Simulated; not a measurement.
# Cs2LiCuCl6, r2SCAN +U: a self-consistent calculation at fixed positions

Program: an electronic-structure code (development build), plane waves with its own PAW datasets. The cell is a known structure type with other elements put in, at an estimated volume. It was generated, and needn't be a real material.

## Input

Lengths are in Å, energies in eV and positions fractional. Keys for the starting density, mixing and convergence are left out.

```yaml
crystal:
  lattice:
    - [0.0, 5.16999236, 5.16999236]
    - [5.16999236, 0.0, 5.16999236]
    - [5.16999236, 5.16999236, 0.0]
  atoms:
    - { symbol: Cs, position: [0.25, 0.25, 0.25] }
    - { symbol: Cs, position: [0.75, 0.75, 0.75] }
    - { symbol: Li, position: [0.5, 0.5, 0.5] }
    - { symbol: Cu, position: [0.0, 0.0, 0.0], spin: 1.0 }
    - { symbol: Cl, position: [0.23135, 0.76865, 0.76865] }
    - { symbol: Cl, position: [0.76865, 0.23135, 0.76865] }
    - { symbol: Cl, position: [0.76865, 0.23135, 0.23135] }
    - { symbol: Cl, position: [0.23135, 0.76865, 0.23135] }
    - { symbol: Cl, position: [0.76865, 0.76865, 0.23135] }
    - { symbol: Cl, position: [0.23135, 0.23135, 0.76865] }
kpoints:
  mp_grid: { grid: [3, 3, 3], shift: [0.0, 0.0, 0.0] }
magnetization:
  spin_polarized: true
scf:
  occupations: { method: gaussian, width: 0.04 }
  lower_state_search: "off"
hamiltonian:
  pseudopotentials: { kind: paw }
  xc: r2scan
  hubbard:
    projectors: all-electron-ortho-atomic
    sites: [{ species: Cu, l: d, u: 2.55, j: 0.86 }]
basis:
  ecutwfc: 500
```

## Result

- Free energy: -24724.4513 eV per cell, -2472.4451 eV per atom (its zero depends on the PAW datasets)
- Energy extrapolated to zero smearing: -24724.4513 eV per cell
- Valence electrons: 82
- k-points at the start of the run: 4
- Spin: collinear
- Total spin moment of the cell: about 2.0 μB

Electrons near each atom are the smooth valence density's integral over a sphere (radii in Å: Cs 1.40, Li 1.40, Cu 1.40, Cl 1.28). The spheres may overlap, only waves up to 11 Å⁻¹ are summed, and the values aren't ionic charges. The spin moments are the program's own, from other spheres that don't overlap.

| Atom | Electrons | Spin moment, μB |
|---|---|---|
| Cs 1 | 6.66 | 0.00 |
| Cs 2 | 6.66 | 0.00 |
| Li 3 | 2.27 | 0.03 |
| Cu 4 | 18.32 | 0.81 |
| Cl 5 | 6.20 | 0.16 |
| Cl 6 | 6.20 | 0.16 |
| Cl 7 | 6.20 | 0.16 |
| Cl 8 | 6.20 | 0.16 |
| Cl 9 | 6.20 | 0.16 |
| Cl 10 | 6.20 | 0.16 |

Eigenvalues of the Hubbard occupation matrices (spin up; spin down):

- Cu 4 3d: 0.99 0.99 1.00 1.00 1.00; 0.63 0.63 1.00 1.00 1.00

Long-wave Fourier components of the smooth valence density, as its integral over the cell times exp(-iG·r), in electrons:

| h k l | d, Å | Re | Im |
|---|---|---|---|
| 0 0 1 | 5.970 | 19.2 | 0.00 |
| 0 1 0 | 5.970 | 19.2 | 0.00 |
| 1 0 0 | 5.970 | 19.2 | 0.00 |
| 1 1 1 | 5.970 | 19.2 | 0.00 |
| 0 1 1 | 5.170 | 18.7 | 0.00 |
| 1 0 1 | 5.170 | 18.7 | 0.00 |
| 1 1 0 | 5.170 | 18.7 | 0.00 |
| 0 1 -1 | 3.656 | 17.2 | 0.00 |
| 1 0 -1 | 3.656 | 17.2 | 0.00 |
| 1 1 2 | 3.656 | 17.2 | 0.00 |
| 1 2 1 | 3.656 | 17.2 | 0.00 |
| 1 -1 0 | 3.656 | 17.2 | 0.00 |
| 2 1 1 | 3.656 | 17.2 | 0.00 |
| 0 1 2 | 3.118 | 12.0 | 0.00 |

This state isn't known to be the ground state.
